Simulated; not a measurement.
# Pb2Sb2O4Cl2, r2SCAN: a self-consistent calculation at fixed positions

Program: an electronic-structure code (development build), plane waves with its own PAW datasets. The cell matches entry 9010005 of the Crystallography Open Database, at 1.023 times its volume per atom.

## Input

Lengths are in Å, energies in eV and positions fractional. Keys for the starting density, mixing and convergence are left out.

```yaml
crystal:
  lattice:
    - [5.645731, 0.0, 0.0]
    - [2.822865, -6.169193, 0.0]
    - [0.0, 0.0, -5.489549]
  atoms:
    - { symbol: Pb, position: [0.3812, 0.2376, 0.75] }
    - { symbol: Pb, position: [0.6188, 0.7624, 0.25] }
    - { symbol: Sb, position: [0.0795, 0.841, 0.75] }
    - { symbol: Sb, position: [0.9205, 0.159, 0.25] }
    - { symbol: O, position: [0.2183, 0.0, 0.0] }
    - { symbol: O, position: [0.7817, 0.0, 0.5] }
    - { symbol: O, position: [0.7817, 0.0, 0.0] }
    - { symbol: O, position: [0.2183, 0.0, 0.5] }
    - { symbol: Cl, position: [0.7458, 0.5084, 0.75] }
    - { symbol: Cl, position: [0.2542, 0.4916, 0.25] }
kpoints:
  mp_grid: { grid: [4, 3, 4], shift: [0.5, 0.5, 0.0] }
magnetization:
  spin_polarized: false
scf:
  occupations: { method: fermi_dirac }
  lower_state_search: "off"
hamiltonian:
  pseudopotentials: { kind: paw }
  xc: r2scan
basis:
  ecutwfc: 500
```

## Result

- Free energy: -41285.3685 eV per cell, -4128.5368 eV per atom (its zero depends on the PAW datasets)
- Energy extrapolated to zero smearing: -41285.3685 eV per cell
- Valence electrons: 96
- k-points at the start of the run: 18
- Spin: not polarised

Electrons near each atom are the smooth valence density's integral over a sphere (radii in Å: Pb 1.40, Sb 1.40, O 0.95, Cl 1.28). The spheres may overlap, only waves up to 11 Å⁻¹ are summed, and the values aren't ionic charges.

| Atom | Electrons |
|---|---|
| Pb 1 | 11.75 |
| Pb 2 | 11.75 |
| Sb 3 | 13.21 |
| Sb 4 | 13.21 |
| O 5 | 5.73 |
| O 6 | 5.73 |
| O 7 | 5.73 |
| O 8 | 5.73 |
| Cl 9 | 6.20 |
| Cl 10 | 6.20 |

Long-wave Fourier components of the smooth valence density, as its integral over the cell times exp(-iG·r), in electrons:

| h k l | d, Å | Re | Im |
|---|---|---|---|
| 0 1 0 | 6.169 | 26.1 | 0.00 |
| 1 0 0 | 5.134 | 9.17 | 0.00 |
| 1 1 0 | 5.134 | 9.17 | 0.00 |
| 0 1 1 | 4.101 | 0.37 | 0.00 |
| 0 1 -1 | 4.101 | -0.37 | 0.00 |
| 1 0 1 | 3.750 | 13.0 | 0.00 |
| 1 0 -1 | 3.750 | -13.0 | 0.00 |
| 1 1 1 | 3.750 | -13.0 | 0.00 |
| 1 1 -1 | 3.750 | 13.0 | 0.00 |
| 1 -1 0 | 3.324 | 15.7 | 0.00 |
| 1 2 0 | 3.324 | 15.7 | 0.00 |
| 0 2 0 | 3.085 | 2.96 | 0.00 |
| 1 2 1 | 2.844 | -34.3 | 0.00 |
| 1 2 -1 | 2.844 | 34.3 | 0.00 |

This state isn't known to be the ground state.
